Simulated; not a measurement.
# Ca6As2, PBEsol: a self-consistent calculation at fixed positions

Program: an electronic-structure code (development build), plane waves with its own PAW datasets. The cell is a known structure type with other elements put in, then strained and with its atoms displaced. It was generated, and needn't be a real material.

## Input

Lengths are in Å, energies in eV and positions fractional. Keys for the starting density, mixing and convergence are left out.

```yaml
crystal:
  lattice:
    - [2.677148, 4.498898, -0.091153]
    - [-2.607764, 4.458839, -0.040511]
    - [-0.08988, -0.134914, 9.559941]
  atoms:
    - { symbol: Ca, position: [0.04222, 0.984064, 0.266436] }
    - { symbol: Ca, position: [0.019295, 0.992858, 0.765994] }
    - { symbol: Ca, position: [0.306521, 0.358341, 0.582497] }
    - { symbol: Ca, position: [0.668742, 0.654537, 0.077953] }
    - { symbol: Ca, position: [0.345529, 0.310645, 0.905245] }
    - { symbol: Ca, position: [0.707603, 0.61608, 0.399273] }
    - { symbol: As, position: [0.37111, 0.347756, 0.250165] }
    - { symbol: As, position: [0.700419, 0.664775, 0.748761] }
kpoints:
  mp_grid: { grid: [4, 4, 2], shift: [0.5, 0.0, 0.0] }
magnetization:
  spin_polarized: false
scf:
  occupations: { method: fermi_dirac, width: 0.0159 }
  lower_state_search: "off"
hamiltonian:
  pseudopotentials: { kind: paw }
  xc: pbesol
basis:
  ecutwfc: 420
```

## Result

- Free energy: -20391.1950 eV per cell, -2548.8994 eV per atom (its zero depends on the PAW datasets)
- Energy extrapolated to zero smearing: -20391.1922 eV per cell
- Valence electrons: 90
- k-points at the start of the run: 16
- Spin: not polarised

Electrons near each atom are the smooth valence density's integral over a sphere (radii in Å: Ca 1.40, As 1.40). The spheres may overlap, only waves up to 11 Å⁻¹ are summed, and the values aren't ionic charges.

| Atom | Electrons |
|---|---|
| Ca 1 | 8.52 |
| Ca 2 | 8.52 |
| Ca 3 | 8.47 |
| Ca 4 | 8.48 |
| Ca 5 | 8.50 |
| Ca 6 | 8.52 |
| As 7 | 14.00 |
| As 8 | 13.99 |

Long-wave Fourier components of the smooth valence density, as its integral over the cell times exp(-iG·r), in electrons:

| h k l | d, Å | Re | Im |
|---|---|---|---|
| 0 0 1 | 9.556 | 0.18 | -0.05 |
| 0 0 2 | 4.778 | -26.8 | 4.34 |
| 1 0 0 | 4.581 | -10.1 | 0.51 |
| 0 1 0 | 4.521 | -15.6 | 0.03 |
| 1 1 0 | 4.477 | -10.2 | 0.32 |
| 1 0 -1 | 4.181 | 5.18 | -3.24 |
| 1 1 -1 | 4.099 | -7.59 | 5.45 |
| 0 1 1 | 4.089 | -5.57 | 2.72 |
| 0 1 -1 | 4.084 | 10.4 | -1.58 |
| 1 0 1 | 4.082 | -10.5 | 4.98 |
| 1 1 1 | 4.010 | 7.02 | -6.94 |
| 1 0 -2 | 3.359 | -4.45 | -2.24 |
| 1 1 -2 | 3.315 | -8.09 | -2.92 |
| 0 1 2 | 3.286 | -4.44 | 0.42 |

This state isn't known to be the ground state.
